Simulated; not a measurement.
# EuReCl6Ba2, PBE +U: a self-consistent calculation at fixed positions

Program: an electronic-structure code (development build), plane waves with its own PAW datasets. The cell is a known structure type with other elements put in, at an estimated volume. It was generated, and needn't be a real material.

## Input

Lengths are in Å, energies in eV and positions fractional. Keys for the starting density, mixing and convergence are left out.

```yaml
crystal:
  lattice:
    - [0.0, 5.048112, 5.048112]
    - [5.048112, 0.0, 5.048112]
    - [5.048112, 5.048112, 0.0]
  atoms:
    - { symbol: Eu, position: [0.5, 0.5, 0.5], spin: 7.0 }
    - { symbol: Re, position: [0.0, 0.0, 0.0], spin: 2.0 }
    - { symbol: Cl, position: [0.75, 0.25, 0.25] }
    - { symbol: Cl, position: [0.25, 0.75, 0.25] }
    - { symbol: Cl, position: [0.25, 0.75, 0.75] }
    - { symbol: Cl, position: [0.75, 0.25, 0.75] }
    - { symbol: Cl, position: [0.25, 0.25, 0.75] }
    - { symbol: Cl, position: [0.75, 0.75, 0.25] }
    - { symbol: Ba, position: [0.25, 0.25, 0.25] }
    - { symbol: Ba, position: [0.75, 0.75, 0.75] }
kpoints:
  mp_grid: { grid: [3, 3, 3], shift: [0.0, 0.0, 0.0] }
magnetization:
  spin_polarized: true
scf:
  occupations: { method: fermi_dirac }
hamiltonian:
  pseudopotentials: { kind: paw }
  xc: pbe
  hubbard:
    projectors: all-electron-ortho-atomic
    sites:
      - { species: Eu, l: f, u_eff: 6.24 }
      - { species: Re, l: d, u_eff: 3.49 }
    double_counting: amf
basis:
  ecutwfc: 420
```

## Result

- Free energy: -38029.9530 eV per cell, -3802.9953 eV per atom (its zero depends on the PAW datasets)
- Energy extrapolated to zero smearing: -38029.8804 eV per cell
- Valence electrons: 94
- k-points at the start of the run: 14 (the crystal's symmetry wasn't imposed)
- Spin: collinear
- Total spin moment of the cell: about 1.1 μB

Electrons near each atom are the smooth valence density's integral over a sphere (radii in Å: Eu 1.40, Re 1.40, Cl 1.28, Ba 1.40). The spheres may overlap, only waves up to 11 Å⁻¹ are summed, and the values aren't ionic charges. The spin moments are the program's own, from other spheres that don't overlap.

| Atom | Electrons | Spin moment, μB |
|---|---|---|
| Eu 1 | 15.27 | 0.93 |
| Re 2 | 13.53 | 0.00 |
| Cl 3 | 6.33 | 0.00 |
| Cl 4 | 6.33 | 0.00 |
| Cl 5 | 6.33 | 0.00 |
| Cl 6 | 6.33 | 0.00 |
| Cl 7 | 6.33 | 0.00 |
| Cl 8 | 6.33 | 0.00 |
| Ba 9 | 7.31 | 0.01 |
| Ba 10 | 7.31 | 0.01 |

Long-wave Fourier components of the smooth valence density, as its integral over the cell times exp(-iG·r), in electrons:

| h k l | d, Å | Re | Im |
|---|---|---|---|
| 0 0 1 | 5.829 | -1.61 | 0.00 |
| 0 1 0 | 5.829 | -1.61 | 0.00 |
| 1 0 0 | 5.829 | -1.61 | 0.00 |
| 1 1 1 | 5.829 | -1.61 | 0.00 |
| 0 1 1 | 5.048 | 23.8 | 0.00 |
| 1 0 1 | 5.048 | 23.8 | 0.00 |
| 1 1 0 | 5.048 | 23.8 | 0.00 |
| 0 1 -1 | 3.570 | 21.2 | 0.00 |
| 1 0 -1 | 3.570 | 21.2 | 0.00 |
| 1 1 2 | 3.570 | 21.2 | 0.00 |
| 1 -1 0 | 3.570 | 21.2 | 0.00 |
| 1 2 1 | 3.570 | 21.2 | 0.00 |
| 2 1 1 | 3.570 | 21.2 | 0.00 |
| 0 1 2 | 3.044 | -1.53 | 0.00 |

This state isn't known to be the ground state.
